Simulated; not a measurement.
# Ir5Sm2, r2SCAN: a self-consistent calculation at fixed positions

Program: an electronic-structure code (development build), plane waves with its own PAW datasets. The cell is a crystal's, with a point defect. It was generated, and needn't be a real material.

## Input

Lengths are in Å, energies in eV and positions fractional. Keys for the starting density, mixing and convergence are left out.

```yaml
crystal:
  lattice:
    - [2.949349, 5.059654, 0.024826]
    - [-2.90338, 5.033114, 0.032249]
    - [-0.005932, 0.026334, 4.758174]
  atoms:
    - { symbol: Ir, position: [0.852368, 0.808197, 0.235021] }
    - { symbol: Ir, position: [0.145249, 0.681809, 0.762918] }
    - { symbol: Ir, position: [0.316653, 0.836425, 0.260579] }
    - { symbol: Ir, position: [0.16543, 0.199707, 0.749041] }
    - { symbol: Ir, position: [0.83659, 0.332023, 0.254133] }
    - { symbol: Sm, position: [0.347274, 0.306757, 0.238867] }
    - { symbol: Sm, position: [0.685723, 0.632469, 0.752814] }
kpoints:
  mp_grid: { grid: [4, 4, 4], shift: [0.0, 0.5, 0.5] }
magnetization:
  spin_polarized: false
scf:
  occupations: { method: fermi_dirac }
  lower_state_search: standard
hamiltonian:
  pseudopotentials: { kind: paw }
  xc: r2scan
basis:
  ecutwfc: 500
```

## Result

- Free energy: -76250.0025 eV per cell, -10892.8575 eV per atom (its zero depends on the PAW datasets)
- Energy extrapolated to zero smearing: -76249.7381 eV per cell
- Valence electrons: 117
- k-points at the start of the run: 32
- Spin: not polarised

Electrons near each atom are the smooth valence density's integral over a sphere (radii in Å: Ir 1.40, Sm 1.40). The spheres may overlap, only waves up to 11 Å⁻¹ are summed, and the values aren't ionic charges.

| Atom | Electrons |
|---|---|
| Ir 1 | 15.90 |
| Ir 2 | 15.87 |
| Ir 3 | 15.85 |
| Ir 4 | 15.95 |
| Ir 5 | 15.91 |
| Sm 6 | 13.92 |
| Sm 7 | 13.94 |

Long-wave Fourier components of the smooth valence density, as its integral over the cell times exp(-iG·r), in electrons:

| h k l | d, Å | Re | Im |
|---|---|---|---|
| 1 0 0 | 5.083 | 13.5 | -11.5 |
| 1 1 0 | 5.046 | -7.65 | -11.0 |
| 0 1 0 | 5.043 | -8.92 | 9.75 |
| 0 0 1 | 4.758 | 2.12 | -13.5 |
| 1 1 1 | 3.481 | 4.75 | -3.69 |
| 1 0 1 | 3.479 | 10.8 | 6.64 |
| 0 1 1 | 3.474 | -6.21 | -7.64 |
| 1 0 -1 | 3.468 | -9.11 | -6.19 |
| 0 1 -1 | 3.447 | 4.91 | 9.57 |
| 1 1 -1 | 3.442 | -6.98 | 9.74 |
| 2 1 0 | 2.928 | 7.35 | 1.97 |
| 1 -1 0 | 2.926 | 6.11 | -8.50 |
| 1 2 0 | 2.905 | -11.8 | 7.81 |
| 2 0 0 | 2.542 | -25.1 | 7.94 |

This state isn't known to be the ground state.
